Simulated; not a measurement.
# DyRu3B2, PBE: a self-consistent calculation at fixed positions

Program: an electronic-structure code (development build), plane waves with its own PAW datasets. The cell is disordered. It was generated, and needn't be a real material.

## Input

Lengths are in Å, energies in eV and positions fractional. Keys for the starting density, mixing and convergence are left out.

```yaml
crystal:
  lattice:
    - [4.393261, 0.11972, -0.039661]
    - [0.365936, 4.40139, 0.016035]
    - [-0.629243, -0.01821, 4.313308]
  atoms:
    - { symbol: Dy, position: [0.133502, 0.74355, 0.169351] }
    - { symbol: Ru, position: [0.120152, 0.325639, 0.631449] }
    - { symbol: Ru, position: [0.560518, 0.152917, 0.328437] }
    - { symbol: Ru, position: [0.639973, 0.452852, 0.867804] }
    - { symbol: B, position: [0.051784, 0.251662, 0.13908] }
    - { symbol: B, position: [0.923778, 0.90503, 0.64351] }
kpoints:
  mp_grid: { grid: [4, 4, 4], shift: [0.5, 0.5, 0.0] }
magnetization:
  spin_polarized: false
scf:
  occupations: { method: fermi_dirac }
  lower_state_search: "off"
hamiltonian:
  pseudopotentials: { kind: paw }
  xc: pbe
basis:
  ecutwfc: 420
```

## Result

- Free energy: -28546.4059 eV per cell, -4757.7343 eV per atom (its zero depends on the PAW datasets)
- Energy extrapolated to zero smearing: -28546.0654 eV per cell
- Valence electrons: 74
- k-points at the start of the run: 32
- Spin: not polarised

Electrons near each atom are the smooth valence density's integral over a sphere (radii in Å: Dy 1.40, Ru 1.40, B 1.15). The spheres may overlap, only waves up to 11 Å⁻¹ are summed, and the values aren't ionic charges.

| Atom | Electrons |
|---|---|
| Dy 1 | 18.49 |
| Ru 2 | 15.61 |
| Ru 3 | 15.40 |
| Ru 4 | 15.38 |
| B 5 | 3.21 |
| B 6 | 2.77 |

Long-wave Fourier components of the smooth valence density, as its integral over the cell times exp(-iG·r), in electrons:

| h k l | d, Å | Re | Im |
|---|---|---|---|
| 0 1 0 | 4.390 | -9.40 | -10.1 |
| 1 0 0 | 4.317 | 3.90 | -5.72 |
| 0 0 1 | 4.307 | 1.74 | -6.34 |
| 1 0 -1 | 3.313 | 6.45 | 1.54 |
| 1 1 0 | 3.261 | 6.27 | 10.1 |
| 0 1 1 | 3.081 | 3.99 | -1.17 |
| 0 1 -1 | 3.068 | -17.9 | 26.4 |
| 1 -1 0 | 2.922 | -9.60 | -11.7 |
| 1 0 1 | 2.840 | -6.63 | 3.24 |
| 1 1 -1 | 2.753 | -3.81 | 2.89 |
| 1 -1 -1 | 2.548 | 8.64 | -28.9 |
| 1 1 1 | 2.470 | 30.5 | -7.32 |
| 1 -1 1 | 2.307 | -9.43 | 5.97 |
| 0 2 0 | 2.195 | -10.6 | 2.85 |

This state isn't known to be the ground state.
